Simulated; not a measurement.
# C8Ca4, a composed functional: a self-consistent calculation at fixed positions

Program: an electronic-structure code (development build), plane waves with its own PAW datasets. The cell matches entry 1540818 of the Crystallography Open Database, at 1.000 times its volume per atom.

## Input

Lengths are in Å, energies in eV and positions fractional. Keys for the starting density, mixing and convergence are left out.

```yaml
crystal:
  lattice:
    - [4.22033, 5.91999, 0.0]
    - [4.19967, -5.91999, 0.0]
    - [0.17186, 0.23337, -3.92933]
  atoms:
    - { symbol: C, position: [0.313, 0.061, 0.808] }
    - { symbol: C, position: [0.687, 0.939, 0.192] }
    - { symbol: Ca, position: [0.516, 0.234, 0.283] }
    - { symbol: Ca, position: [0.484, 0.766, 0.717] }
    - { symbol: Ca, position: [0.984, 0.766, 0.217] }
    - { symbol: Ca, position: [0.016, 0.234, 0.783] }
    - { symbol: C, position: [0.19, 0.942, 0.683] }
    - { symbol: C, position: [0.81, 0.058, 0.317] }
    - { symbol: C, position: [0.75, 0.43, 0.683] }
    - { symbol: C, position: [0.25, 0.57, 0.317] }
    - { symbol: C, position: [0.75, 0.57, 0.808] }
    - { symbol: C, position: [0.25, 0.43, 0.192] }
kpoints:
  mp_grid: { grid: [3, 3, 5], shift: [0.0, 0.0, 0.0] }
magnetization:
  spin_polarized: false
scf:
  occupations: { method: fermi_dirac }
  lower_state_search: "off"
hamiltonian:
  pseudopotentials: { kind: paw }
  xc: { exchange: { rpbe: 0.87, pbe: 0.13 }, correlation: pbe }
basis:
  ecutwfc: 420
```

## Result

- Free energy: -9294.9612 eV per cell, -774.5801 eV per atom (its zero depends on the PAW datasets)
- Energy extrapolated to zero smearing: -9294.9612 eV per cell
- Valence electrons: 72
- k-points at the start of the run: 23
- Spin: not polarised

Electrons near each atom are the smooth valence density's integral over a sphere (radii in Å: C 1.06, Ca 1.40). The spheres may overlap, only waves up to 11 Å⁻¹ are summed, and the values aren't ionic charges.

| Atom | Electrons |
|---|---|
| C 1 | 4.55 |
| C 2 | 4.55 |
| Ca 3 | 8.42 |
| Ca 4 | 8.42 |
| Ca 5 | 8.41 |
| Ca 6 | 8.41 |
| C 7 | 4.54 |
| C 8 | 4.54 |
| C 9 | 4.60 |
| C 10 | 4.60 |
| C 11 | 4.60 |
| C 12 | 4.60 |

Long-wave Fourier components of the smooth valence density, as its integral over the cell times exp(-iG·r), in electrons:

| h k l | d, Å | Re | Im |
|---|---|---|---|
| 0 1 0 | 6.856 | 3.80 | 0.00 |
| 1 0 0 | 6.851 | -0.14 | 0.00 |
| 1 1 0 | 4.206 | -0.17 | 0.00 |
| 0 0 1 | 3.929 | -0.65 | 0.00 |
| 1 -2 0 | 3.569 | 0.11 | 0.00 |
| 2 -1 0 | 3.567 | 7.49 | 0.00 |
| 1 0 1 | 3.516 | 4.89 | 0.00 |
| 0 2 0 | 3.428 | -9.76 | 0.00 |
| 2 0 0 | 3.425 | 5.42 | 0.00 |
| 0 1 1 | 3.411 | 0.05 | 0.00 |
| 0 1 -1 | 3.408 | -0.10 | 0.00 |
| 1 -1 1 | 3.365 | -1.28 | 0.00 |
| 1 0 -1 | 3.310 | 1.64 | 0.00 |
| 1 -1 -1 | 3.186 | 7.18 | 0.00 |

This state isn't known to be the ground state.
